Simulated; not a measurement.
# Ru2Pr2Si2, PBE0: a self-consistent calculation at fixed positions

Program: an electronic-structure code (development build), plane waves with its own PAW datasets. The cell matches entry 1536472 of the Crystallography Open Database, at 0.994 times its volume per atom.

## Input

Lengths are in Å, energies in eV and positions fractional. Keys for the starting density, mixing and convergence are left out.

```yaml
crystal:
  lattice:
    - [4.183106, 0.0, 0.0]
    - [0.0, 4.183106, 0.0]
    - [0.0, 0.0, 6.865404]
  atoms:
    - { symbol: Ru, position: [0.75, 0.25, 0.0] }
    - { symbol: Ru, position: [0.25, 0.75, 0.0] }
    - { symbol: Pr, position: [0.25, 0.25, 0.676] }
    - { symbol: Pr, position: [0.75, 0.75, 0.324] }
    - { symbol: Si, position: [0.25, 0.25, 0.173] }
    - { symbol: Si, position: [0.75, 0.75, 0.827] }
kpoints:
  mp_grid: { grid: [3, 3, 2], shift: [0, 0, 0] }
magnetization:
  spin_polarized: false
scf:
  occupations: { method: fermi_dirac }
hamiltonian:
  pseudopotentials: { kind: paw }
  xc: pbe0
basis:
  ecutwfc: 420
```

## Result

The hybrid ran on the mesh above. Its free energy and density were then corrected to a 4×4×3 mesh, by adding the change that a PBE run showed between the two meshes.

- Free energy: -26907.6394 eV per cell, -4484.6066 eV per atom (its zero depends on the PAW datasets)
- Valence electrons: 66
- k-points at the start of the run: 6
- Spin: not polarised

Electrons near each atom are the smooth valence density's integral over a sphere (radii in Å: Ru 1.40, Pr 1.40, Si 1.40). The spheres may overlap, only waves up to 11 Å⁻¹ are summed, and the values aren't ionic charges.

| Atom | Electrons |
|---|---|
| Ru 1 | 15.53 |
| Ru 2 | 15.53 |
| Pr 3 | 10.42 |
| Pr 4 | 10.42 |
| Si 5 | 3.86 |
| Si 6 | 3.86 |

Long-wave Fourier components of the smooth valence density, as its integral over the cell times exp(-iG·r), in electrons:

| h k l | d, Å | Re | Im |
|---|---|---|---|
| 0 0 1 | 6.865 | 22.4 | 0.00 |
| 0 1 1 | 3.572 | 9.44 | 0.00 |
| 0 1 -1 | 3.572 | -9.44 | 0.00 |
| 1 0 1 | 3.572 | 9.44 | 0.00 |
| 1 0 -1 | 3.572 | -9.44 | 0.00 |
| 0 0 2 | 3.433 | 11.8 | 0.00 |
| 1 1 0 | 2.958 | 6.14 | 0.00 |
| 1 -1 0 | 2.958 | -6.14 | 0.00 |
| 1 1 1 | 2.716 | 21.1 | 0.00 |
| 1 1 -1 | 2.716 | 21.1 | 0.00 |
| 1 -1 1 | 2.716 | -21.1 | 0.00 |
| 1 -1 -1 | 2.716 | -21.1 | 0.00 |
| 0 1 2 | 2.654 | -8.36 | 0.00 |
| 0 1 -2 | 2.654 | 8.36 | 0.00 |

This state isn't known to be the ground state.
